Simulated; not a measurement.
# Yb3Au3In3, a composed functional: a self-consistent calculation at fixed positions

Program: an electronic-structure code (development build), plane waves with its own PAW datasets. The cell is a slab in vacuum. It was generated, and needn't be a real material.

## Input

Lengths are in Å, energies in eV and positions fractional. Keys for the starting density, mixing and convergence are left out.

```yaml
crystal:
  lattice:
    - [7.729013, 0.0, 0.0]
    - [4.033454, -7.715305, 0.0]
    - [0.0, 0.0, 20.09037201]
  atoms:
    - { symbol: Yb, position: [0.715126, 0.157896, 0.57691177] }
    - { symbol: Yb, position: [0.015457, 0.555207, 0.43972554] }
    - { symbol: Yb, position: [0.473054, 0.859841, 0.50686556] }
    - { symbol: Au, position: [0.061509, 0.857282, 0.51082398] }
    - { symbol: Au, position: [0.391851, 0.220943, 0.47716388] }
    - { symbol: Au, position: [0.761596, 0.472719, 0.5363318] }
    - { symbol: In, position: [0.356693, 0.53778, 0.55260121] }
    - { symbol: In, position: [0.048756, 0.167573, 0.46693288] }
    - { symbol: In, position: [0.740731, 0.989942, 0.42308823] }
kpoints:
  mp_grid: { grid: [3, 3, 1], shift: [0.0, 0.5, 0.0] }
magnetization:
  spin_polarized: false
scf:
  occupations: { method: fermi_dirac }
  lower_state_search: "off"
hamiltonian:
  pseudopotentials: { kind: paw }
  xc: { exchange: { rpbe: 0.29, b88: 0.71 }, correlation: pbe }
efield:
  axis: 3
  dipole_correction: true
  amplitude: -0.249
basis:
  ecutwfc: 420
```

## Result

- Free energy: -97858.7393 eV per cell, -10873.1933 eV per atom (its zero depends on the PAW datasets)
- Energy extrapolated to zero smearing: -97858.5649 eV per cell
- Valence electrons: 168
- k-points at the start of the run: 5
- Spin: not polarised

Electrons near each atom are the smooth valence density's integral over a sphere (radii in Å: Yb 1.40, Au 1.40, In 1.40). The spheres may overlap, only waves up to 11 Å⁻¹ are summed, and the values aren't ionic charges.

| Atom | Electrons |
|---|---|
| Yb 1 | 22.00 |
| Yb 2 | 21.96 |
| Yb 3 | 21.97 |
| Au 4 | 17.85 |
| Au 5 | 17.85 |
| Au 6 | 17.80 |
| In 7 | 11.40 |
| In 8 | 11.43 |
| In 9 | 11.42 |

Long-wave Fourier components of the smooth valence density, as its integral over the cell times exp(-iG·r), in electrons:

| h k l | d, Å | Re | Im |
|---|---|---|---|
| 0 0 1 | 20.090 | -158 | 1.78 |
| 0 0 2 | 10.045 | 132 | -3.06 |
| 0 1 0 | 7.715 | 8.30 | -7.22 |
| 0 1 1 | 7.202 | -2.72 | 5.10 |
| 0 1 -1 | 7.202 | -13.0 | 5.66 |
| 1 1 0 | 6.971 | -1.54 | 15.8 |
| 1 0 0 | 6.849 | 2.42 | 14.3 |
| 0 0 3 | 6.697 | -96.3 | 3.53 |
| 1 1 1 | 6.585 | 4.88 | 7.89 |
| 1 1 -1 | 6.585 | -0.39 | -32.1 |
| 1 0 1 | 6.483 | -9.55 | -22.8 |
| 1 0 -1 | 6.483 | 6.08 | 0.94 |
| 0 1 2 | 6.119 | -1.14 | 0.12 |
| 0 1 -2 | 6.119 | 14.9 | -0.92 |

This state isn't known to be the ground state.
